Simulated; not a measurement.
# SnTl2I6, r2SCAN0: a self-consistent calculation at fixed positions

Program: an electronic-structure code (development build), plane waves with its own PAW datasets. The cell is a known structure type with other elements put in, at an estimated volume. It was generated, and needn't be a real material.

## Input

Lengths are in Å, energies in eV and positions fractional. Keys for the starting density, mixing and convergence are left out.

```yaml
crystal:
  lattice:
    - [0.0, 5.646624, 5.646624]
    - [5.646624, 0.0, 5.646624]
    - [5.646624, 5.646624, 0.0]
  atoms:
    - { symbol: Sn, position: [0.0, 0.0, 0.0] }
    - { symbol: Tl, position: [0.25, 0.25, 0.25] }
    - { symbol: Tl, position: [0.75, 0.75, 0.75] }
    - { symbol: I, position: [0.755, 0.245, 0.245] }
    - { symbol: I, position: [0.245, 0.755, 0.245] }
    - { symbol: I, position: [0.245, 0.755, 0.755] }
    - { symbol: I, position: [0.755, 0.245, 0.755] }
    - { symbol: I, position: [0.245, 0.245, 0.755] }
    - { symbol: I, position: [0.755, 0.755, 0.245] }
kpoints:
  mp_grid: { grid: [2, 2, 2], shift: [0, 0, 0] }
magnetization:
  spin_polarized: false
scf:
  occupations: { method: fermi_dirac, width: 0.0142 }
hamiltonian:
  pseudopotentials: { kind: paw }
  xc: r2scan0
basis:
  ecutwfc: 500
```

## Result

The hybrid ran on the mesh above. Its free energy and density were then corrected to a 3×3×3 mesh, by adding the change that an r2SCAN run showed between the two meshes.

- Free energy: -74124.0541 eV per cell, -8236.0060 eV per atom (its zero depends on the PAW datasets)
- Valence electrons: 142
- k-points at the start of the run: 3
- Spin: not polarised

Electrons near each atom are the smooth valence density's integral over a sphere (radii in Å: Sn 1.40, Tl 1.40, I 1.40). The spheres may overlap, only waves up to 11 Å⁻¹ are summed, and the values aren't ionic charges.

| Atom | Electrons |
|---|---|
| Sn 1 | 12.20 |
| Tl 2 | 11.07 |
| Tl 3 | 11.07 |
| I 4 | 15.15 |
| I 5 | 15.15 |
| I 6 | 15.15 |
| I 7 | 15.15 |
| I 8 | 15.15 |
| I 9 | 15.15 |

Long-wave Fourier components of the smooth valence density, as its integral over the cell times exp(-iG·r), in electrons:

| h k l | d, Å | Re | Im |
|---|---|---|---|
| 0 1 0 | 6.520 | 14.9 | 0.00 |
| 1 0 0 | 6.520 | 14.9 | 0.00 |
| 1 1 1 | 6.520 | 14.9 | 0.00 |
| 0 0 1 | 6.520 | 14.9 | 0.00 |
| 0 1 1 | 5.647 | 19.5 | 0.00 |
| 1 0 1 | 5.647 | 19.5 | 0.00 |
| 1 1 0 | 5.647 | 19.5 | 0.00 |
| 1 1 2 | 3.993 | 2.40 | 0.00 |
| 1 2 1 | 3.993 | 2.40 | 0.00 |
| 1 -1 0 | 3.993 | 2.40 | 0.00 |
| 2 1 1 | 3.993 | 2.40 | 0.00 |
| 0 1 -1 | 3.993 | 2.40 | 0.00 |
| 1 0 -1 | 3.993 | 2.40 | 0.00 |
| 2 2 1 | 3.405 | 8.20 | 0.00 |

This state isn't known to be the ground state.
